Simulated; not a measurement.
# Ce2O12Mo2Tl4, PBE: a self-consistent calculation at fixed positions

Program: an electronic-structure code (development build), plane waves with its own PAW datasets. The cell is a known structure type with other elements put in, then strained and with its atoms displaced. It was generated, and needn't be a real material.

## Input

Lengths are in Å, energies in eV and positions fractional. Keys for the starting density, mixing and convergence are left out.

```yaml
crystal:
  lattice:
    - [-2.901101, 8.764777, 4.148621]
    - [5.837757, 0.006753, 0.010777]
    - [2.914608, 2.923384, -4.142892]
  atoms:
    - { symbol: Ce, position: [0.243795, 0.494267, 0.236139], spin: 1.0 }
    - { symbol: Ce, position: [0.755397, 0.517149, 0.736038], spin: 1.0 }
    - { symbol: O, position: [0.121565, 0.232218, 0.638896] }
    - { symbol: O, position: [0.610581, 0.227807, 0.169681] }
    - { symbol: O, position: [0.385594, 0.757672, 0.845079] }
    - { symbol: O, position: [0.881358, 0.775989, 0.352105] }
    - { symbol: Mo, position: [0.991829, 0.008334, 0.97883], spin: 2.0 }
    - { symbol: Mo, position: [0.498596, 0.011541, 0.475372], spin: 2.0 }
    - { symbol: Tl, position: [0.37712, 0.253149, 0.882679] }
    - { symbol: Tl, position: [0.877602, 0.228691, 0.398617] }
    - { symbol: Tl, position: [0.119586, 0.754899, 0.629447] }
    - { symbol: Tl, position: [0.619213, 0.736556, 0.135483] }
    - { symbol: O, position: [0.122096, 0.214969, 0.143031] }
    - { symbol: O, position: [0.614949, 0.240269, 0.614679] }
    - { symbol: O, position: [0.11515, 0.772271, 0.11489] }
    - { symbol: O, position: [0.610593, 0.771036, 0.609516] }
    - { symbol: O, position: [0.372713, 0.756188, 0.385125] }
    - { symbol: O, position: [0.885078, 0.779237, 0.864158] }
    - { symbol: O, position: [0.379178, 0.215381, 0.392498] }
    - { symbol: O, position: [0.875821, 0.231344, 0.8847] }
kpoints:
  mp_grid: { grid: [2, 4, 4], shift: [0.5, 0.5, 0.5] }
magnetization:
  spin_polarized: true
scf:
  occupations: { method: fermi_dirac, width: 0.0307 }
hamiltonian:
  pseudopotentials: { kind: paw }
  xc: pbe
basis:
  ecutwfc: 420
```

## Result

- Free energy: -75656.9260 eV per cell, -3782.8463 eV per atom (its zero depends on the PAW datasets)
- Energy extrapolated to zero smearing: -75656.9260 eV per cell
- Valence electrons: 176
- k-points at the start of the run: 16
- Spin: collinear, with every site's spin moment under 0.01 μB

Electrons near each atom are the smooth valence density's integral over a sphere (radii in Å: Ce 1.40, O 0.95, Mo 1.40, Tl 1.40). The spheres may overlap, only waves up to 11 Å⁻¹ are summed, and the values aren't ionic charges.

| Atom | Electrons |
|---|---|
| Ce 1 | 9.76 |
| Ce 2 | 9.68 |
| O 3 | 5.69 |
| O 4 | 5.81 |
| O 5 | 5.67 |
| O 6 | 5.69 |
| Mo 7 | 13.42 |
| Mo 8 | 14.05 |
| Tl 9 | 11.18 |
| Tl 10 | 11.20 |
| Tl 11 | 11.18 |
| Tl 12 | 11.18 |
| O 13 | 5.70 |
| O 14 | 5.66 |
| O 15 | 5.66 |
| O 16 | 5.70 |
| O 17 | 5.68 |
| O 18 | 5.76 |
| O 19 | 5.75 |
| O 20 | 5.73 |

Long-wave Fourier components of the smooth valence density, as its integral over the cell times exp(-iG·r), in electrons:

| h k l | d, Å | Re | Im |
|---|---|---|---|
| 1 0 0 | 9.561 | 0.25 | -0.33 |
| 0 0 1 | 4.999 | -3.51 | -0.27 |
| 1 -1 0 | 4.982 | 3.44 | 0.05 |
| 0 1 1 | 4.981 | -3.28 | -0.10 |
| 0 1 0 | 4.783 | 14.3 | -0.47 |
| 2 0 0 | 4.780 | 12.9 | 1.33 |
| 1 0 1 | 4.776 | 8.83 | 2.21 |
| 1 -1 -1 | 4.767 | 11.3 | -0.17 |
| 1 0 -1 | 4.150 | 18.3 | -5.50 |
| 1 1 1 | 4.135 | 17.8 | 4.36 |
| 2 -1 0 | 4.125 | 18.3 | 2.67 |
| 1 1 0 | 3.807 | 1.44 | 1.34 |
| 2 0 1 | 3.792 | -3.74 | 1.36 |
| 2 -1 -1 | 3.791 | -3.69 | 0.04 |

This state isn't known to be the ground state. An open f shell has many self-consistent states, and a run often ends in a higher one.
